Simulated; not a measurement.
# Cu4O4, r2SCAN: a self-consistent calculation at fixed positions

Program: an electronic-structure code (development build), plane waves with its own PAW datasets. The cell is strained, with displaced atoms. It was generated, and needn't be a real material.

## Input

Lengths are in Å, energies in eV and positions fractional. Keys for the starting density, mixing and convergence are left out.

```yaml
crystal:
  lattice:
    - [2.411709, 5.22505, -0.05127]
    - [2.42986, -1.749865, 0.0148]
    - [-1.588704, -1.691331, -5.040643]
  atoms:
    - { symbol: Cu, position: [0.23575, 0.251917, 0.992926] }
    - { symbol: Cu, position: [0.747974, 0.727065, 0.986219] }
    - { symbol: Cu, position: [0.750238, 0.236446, 0.522767] }
    - { symbol: Cu, position: [0.253374, 0.746403, 0.500793] }
    - { symbol: O, position: [0.09482, 0.674481, 0.745924] }
    - { symbol: O, position: [0.61334, 0.165169, 0.770094] }
    - { symbol: O, position: [0.39392, 0.828542, 0.241939] }
    - { symbol: O, position: [0.888724, 0.322286, 0.250229] }
kpoints:
  mp_grid: { grid: [4, 6, 4], shift: [0.5, 0.5, 0.5] }
magnetization:
  spin_polarized: false
scf:
  occupations: { method: cold, width: 0.1044 }
  lower_state_search: "off"
hamiltonian:
  pseudopotentials: { kind: paw }
  xc: r2scan
basis:
  ecutwfc: 500
```

## Result

- Free energy: -28793.9236 eV per cell, -3599.2404 eV per atom (its zero depends on the PAW datasets)
- Energy extrapolated to zero smearing: -28793.9237 eV per cell
- Valence electrons: 100
- k-points at the start of the run: 48
- Spin: not polarised

Electrons near each atom are the smooth valence density's integral over a sphere (radii in Å: Cu 1.40, O 0.95). The spheres may overlap, only waves up to 11 Å⁻¹ are summed, and the values aren't ionic charges.

| Atom | Electrons |
|---|---|
| Cu 1 | 18.91 |
| Cu 2 | 19.14 |
| Cu 3 | 18.96 |
| Cu 4 | 18.85 |
| O 5 | 5.69 |
| O 6 | 5.74 |
| O 7 | 5.66 |
| O 8 | 5.63 |

Long-wave Fourier components of the smooth valence density, as its integral over the cell times exp(-iG·r), in electrons:

| h k l | d, Å | Re | Im |
|---|---|---|---|
| 1 0 0 | 5.158 | 1.25 | 0.70 |
| 0 0 1 | 5.058 | 0.89 | 4.65 |
| 1 0 -1 | 4.693 | 4.09 | -0.04 |
| 1 0 1 | 3.043 | -2.21 | 0.93 |
| 0 1 0 | 2.908 | -0.95 | -0.05 |
| 1 -1 0 | 2.829 | -15.7 | 1.43 |
| 2 0 -1 | 2.807 | -16.2 | -0.27 |
| 1 0 -2 | 2.759 | -1.09 | -0.56 |
| 0 1 -1 | 2.698 | -3.67 | -0.78 |
| 2 0 0 | 2.579 | -49.9 | -1.99 |
| 1 -1 -1 | 2.559 | 46.3 | -1.96 |
| 0 0 2 | 2.529 | 37.0 | -0.02 |
| 1 1 -1 | 2.393 | -36.6 | -3.70 |
| 1 -1 1 | 2.388 | 56.4 | -2.25 |

This state isn't known to be the ground state.
